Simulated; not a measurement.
# Mo4Li4S8, PBEsol: a self-consistent calculation at fixed positions

Program: an electronic-structure code (development build), plane waves with its own PAW datasets. The cell is a slab in vacuum. It was generated, and needn't be a real material.

## Input

Lengths are in Å, energies in eV and positions fractional. Keys for the starting density, mixing and convergence are left out.

```yaml
crystal:
  lattice:
    - [6.532997, 0.0, 0.0]
    - [-2.839644, 8.800445, 0.0]
    - [0.0, 0.0, 20.01889265]
  atoms:
    - { symbol: Mo, position: [0.412058, 0.177977, 0.56985305] }
    - { symbol: Mo, position: [0.911101, 0.138299, 0.5466524] }
    - { symbol: Li, position: [0.924088, 0.653482, 0.55089063] }
    - { symbol: Li, position: [0.422929, 0.648807, 0.53654892] }
    - { symbol: Mo, position: [0.8528, 0.43831, 0.42991595] }
    - { symbol: Mo, position: [0.251499, 0.342502, 0.4536397] }
    - { symbol: S, position: [0.578167, 0.49571, 0.51749862] }
    - { symbol: S, position: [0.753941, 0.817369, 0.57371299] }
    - { symbol: S, position: [0.964905, 0.695613, 0.43221752] }
    - { symbol: S, position: [0.15452, 0.083657, 0.4386117] }
    - { symbol: S, position: [0.981135, 0.469281, 0.53956691] }
    - { symbol: S, position: [0.358832, 0.840824, 0.57540109] }
    - { symbol: S, position: [0.385141, 0.66124, 0.42459891] }
    - { symbol: S, position: [0.707233, 0.111634, 0.4502317] }
    - { symbol: Li, position: [0.207564, 0.871076, 0.44350191] }
    - { symbol: Li, position: [0.835812, 0.928538, 0.43835142] }
kpoints:
  mp_grid: { grid: [3, 2, 1], shift: [0.0, 0.0, 0.0] }
magnetization:
  spin_polarized: false
scf:
  occupations: { method: fermi_dirac }
  lower_state_search: "off"
hamiltonian:
  pseudopotentials: { kind: paw }
  xc: pbesol
efield:
  axis: 3
  dipole_correction: true
basis:
  ecutwfc: 420
```

## Result

- Free energy: -27471.9342 eV per cell, -1716.9959 eV per atom (its zero depends on the PAW datasets)
- Energy extrapolated to zero smearing: -27471.6138 eV per cell
- Valence electrons: 116
- k-points at the start of the run: 4
- Spin: not polarised

Electrons near each atom are the smooth valence density's integral over a sphere (radii in Å: Mo 1.40, Li 1.40, S 1.32). The spheres may overlap, only waves up to 11 Å⁻¹ are summed, and the values aren't ionic charges.

| Atom | Electrons |
|---|---|
| Mo 1 | 12.02 |
| Mo 2 | 12.25 |
| Li 3 | 3.82 |
| Li 4 | 3.80 |
| Mo 5 | 12.49 |
| Mo 6 | 12.36 |
| S 7 | 5.30 |
| S 8 | 5.10 |
| S 9 | 5.43 |
| S 10 | 5.42 |
| S 11 | 5.36 |
| S 12 | 5.05 |
| S 13 | 5.08 |
| S 14 | 5.29 |
| Li 15 | 3.62 |
| Li 16 | 3.26 |

Long-wave Fourier components of the smooth valence density, as the integral over the cell of the density times exp(-iG·r), in electrons:

| h k l | d, Å | Re | Im |
|---|---|---|---|
| 0 0 1 | 20.019 | -106 | -2.26 |
| 0 0 2 | 10.009 | 80.0 | 3.87 |
| 0 1 0 | 8.800 | -5.27 | -17.2 |
| 0 1 1 | 8.056 | 5.78 | 25.4 |
| 0 1 -1 | 8.056 | 4.76 | 7.83 |
| 0 0 3 | 6.673 | -45.2 | -4.39 |
| 0 1 2 | 6.609 | -6.07 | -29.8 |
| 0 1 -2 | 6.609 | -4.38 | 0.05 |
| 1 0 0 | 6.217 | 9.06 | -0.26 |
| 1 -1 0 | 6.024 | 1.50 | 0.77 |
| 1 0 1 | 5.938 | -9.40 | -6.19 |
| 1 0 -1 | 5.938 | -7.94 | 6.49 |
| 1 -1 1 | 5.769 | -1.71 | -0.08 |
| 1 -1 -1 | 5.769 | -2.23 | -2.60 |

This state isn't known to be the ground state.
